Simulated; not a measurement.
# Ca4Gd2P2, PBE +U: a self-consistent calculation at fixed positions

Program: an electronic-structure code (development build), plane waves with its own PAW datasets. The cell is a known structure type with other elements put in, at an estimated volume. It was generated, and needn't be a real material.

## Input

Lengths are in Å, energies in eV and positions fractional. Keys for the starting density, mixing and convergence are left out.

```yaml
crystal:
  lattice:
    - [2.04578235, 3.54339941, 0.0]
    - [-4.0915647, 4.72453221, 7.02179841]
    - [2.04578235, 1.18113281, 7.02179841]
  atoms:
    - { symbol: Ca, position: [0.15545, 0.61485, 0.07425] }
    - { symbol: Ca, position: [0.65545, 0.11485, 0.57425] }
    - { symbol: Ca, position: [0.34455, 0.88515, 0.42575] }
    - { symbol: Ca, position: [0.84455, 0.38515, 0.92575] }
    - { symbol: Gd, position: [0.0, 0.0, 0.0] }
    - { symbol: Gd, position: [0.5, 0.5, 0.5] }
    - { symbol: P, position: [0.25, 0.25, 0.25] }
    - { symbol: P, position: [0.75, 0.75, 0.75] }
kpoints:
  mp_grid: { grid: [5, 3, 4], shift: [0.5, 0.5, 0.0] }
magnetization:
  spin_polarized: true
scf:
  occupations: { method: fermi_dirac }
hamiltonian:
  pseudopotentials: { kind: paw }
  xc: pbe
  hubbard:
    projectors: all-electron-ortho-atomic
    sites: [{ species: Gd, l: f, u: 6.58, j: 0.43 }]
basis:
  ecutwfc: 420
```

## Result

- Free energy: -27443.8899 eV per cell, -3430.4862 eV per atom (its zero depends on the PAW datasets)
- Energy extrapolated to zero smearing: -27443.7885 eV per cell
- Valence electrons: 86
- k-points at the start of the run: 31
- Spin: collinear
- Total spin moment of the cell: about 17.9 μB

Electrons near each atom are the smooth valence density's integral over a sphere (radii in Å: Ca 1.40, Gd 1.40, P 1.39). The spheres may overlap, only waves up to 11 Å⁻¹ are summed, and the values aren't ionic charges. The spin moments are the program's own, from other spheres that don't overlap.

| Atom | Electrons | Spin moment, μB |
|---|---|---|
| Ca 1 | 8.68 | 0.09 |
| Ca 2 | 8.68 | 0.09 |
| Ca 3 | 8.68 | 0.09 |
| Ca 4 | 8.68 | 0.09 |
| Gd 5 | 15.76 | 7.71 |
| Gd 6 | 15.76 | 7.71 |
| P 7 | 4.62 | -0.03 |
| P 8 | 4.62 | -0.03 |

Long-wave Fourier components of the smooth valence density, as its integral over the cell times exp(-iG·r), in electrons:

| h k l | d, Å | Re | Im |
|---|---|---|---|
| 0 1 1 | 7.022 | 10.2 | 0.00 |
| 0 2 2 | 3.511 | 10.5 | 0.00 |
| 1 1 0 | 3.494 | 21.4 | 0.00 |
| 1 0 1 | 3.494 | 21.4 | 0.00 |
| 0 2 0 | 3.494 | 21.4 | 0.00 |
| 1 2 1 | 3.358 | 3.38 | 0.00 |
| 1 -1 0 | 3.358 | 3.38 | 0.00 |
| 0 1 -1 | 3.358 | 3.39 | 0.00 |
| 1 0 -1 | 2.940 | 43.0 | 0.00 |
| 1 1 2 | 2.940 | 43.0 | 0.00 |
| 0 3 1 | 2.940 | 43.0 | 0.00 |
| 1 3 2 | 2.712 | 28.4 | 0.00 |
| 1 -2 -1 | 2.712 | 28.4 | 0.00 |
| 0 0 2 | 2.712 | 28.4 | 0.00 |

This state isn't known to be the ground state.
